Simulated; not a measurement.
# KIr4O8, a composed functional +U: a self-consistent calculation at fixed positions

Program: an electronic-structure code (development build), plane waves with its own PAW datasets. The cell matches entry 4338122 of the Crystallography Open Database, at 1.042 times its volume per atom.

## Input

Lengths are in Å, energies in eV and positions fractional. Keys for the starting density, mixing and convergence are left out.

```yaml
crystal:
  lattice:
    - [0.0, 0.0, 3.193191]
    - [5.094142, -5.094142, 1.596596]
    - [5.094142, 5.094142, -1.596596]
  atoms:
    - { symbol: K, position: [0.5, 0.0, 0.0] }
    - { symbol: Ir, position: [0.1664, 0.18473, 0.51753] }
    - { symbol: Ir, position: [0.35113, 0.48247, 0.18472] }
    - { symbol: Ir, position: [0.8336, 0.81527, 0.48247] }
    - { symbol: Ir, position: [0.64887, 0.51753, 0.81528] }
    - { symbol: O, position: [0.5451, 0.2951, 0.3853] }
    - { symbol: O, position: [0.8402, 0.6147, 0.2951] }
    - { symbol: O, position: [0.4549, 0.7049, 0.6147] }
    - { symbol: O, position: [0.1598, 0.3853, 0.7049] }
    - { symbol: O, position: [0.7968, 0.0516, 0.6452] }
    - { symbol: O, position: [0.8484, 0.3548, 0.0516] }
    - { symbol: O, position: [0.2032, 0.9484, 0.3548] }
    - { symbol: O, position: [0.1516, 0.6452, 0.9484] }
kpoints:
  mp_grid: { grid: [6, 3, 3], shift: [0.0, 0.0, 0.0] }
magnetization:
  spin_polarized: false
scf:
  occupations: { method: fermi_dirac }
  lower_state_search: "off"
hamiltonian:
  pseudopotentials: { kind: paw }
  xc: { exchange: { slater: 0.66, rpbe: 0.34 }, correlation: pbe }
  hubbard:
    projectors: all-electron-ortho-atomic
    sites: [{ species: Ir, l: d, u_eff: 2.58 }]
basis:
  ecutwfc: 420
```

## Result

- Free energy: -52725.0856 eV per cell, -4055.7758 eV per atom (its zero depends on the PAW datasets)
- Energy extrapolated to zero smearing: -52724.9485 eV per cell
- Valence electrons: 125
- k-points at the start of the run: 28
- Spin: not polarised

Electrons near each atom are the smooth valence density's integral over a sphere (radii in Å: K 1.40, Ir 1.40, O 0.95). The spheres may overlap, only waves up to 11 Å⁻¹ are summed, and the values aren't ionic charges.

| Atom | Electrons |
|---|---|
| K 1 | 7.79 |
| Ir 2 | 16.35 |
| Ir 3 | 16.35 |
| Ir 4 | 16.35 |
| Ir 5 | 16.35 |
| O 6 | 5.67 |
| O 7 | 5.67 |
| O 8 | 5.67 |
| O 9 | 5.67 |
| O 10 | 5.63 |
| O 11 | 5.63 |
| O 12 | 5.63 |
| O 13 | 5.63 |

Eigenvalues of the Hubbard occupation matrices (for one spin):

- Ir 2 5d: 0.42 0.43 0.85 0.93 0.97
- Ir 3 5d: 0.42 0.43 0.85 0.93 0.97
- Ir 4 5d: 0.42 0.43 0.85 0.93 0.97
- Ir 5 5d: 0.42 0.43 0.85 0.93 0.97

Long-wave Fourier components of the smooth valence density, as its integral over the cell times exp(-iG·r), in electrons:

| h k l | d, Å | Re | Im |
|---|---|---|---|
| 0 0 1 | 7.204 | -18.2 | 0.00 |
| 0 1 0 | 7.204 | -18.2 | 0.00 |
| 0 1 1 | 5.094 | -22.8 | 0.00 |
| 0 1 -1 | 5.094 | -22.8 | 0.00 |
| 0 0 2 | 3.602 | 10.8 | 0.00 |
| 0 2 0 | 3.602 | 10.8 | 0.00 |
| 0 1 2 | 3.222 | 18.7 | 0.00 |
| 0 2 1 | 3.222 | 33.9 | 0.00 |
| 0 1 -2 | 3.222 | 33.9 | 0.00 |
| 0 2 -1 | 3.222 | 18.7 | 0.00 |
| 1 0 0 | 3.047 | -2.92 | 0.00 |
| 1 0 -1 | 3.047 | -2.92 | 0.00 |
| 1 1 0 | 3.047 | -2.92 | 0.00 |
| 1 1 -1 | 3.047 | -2.92 | 0.00 |

This state isn't known to be the ground state.
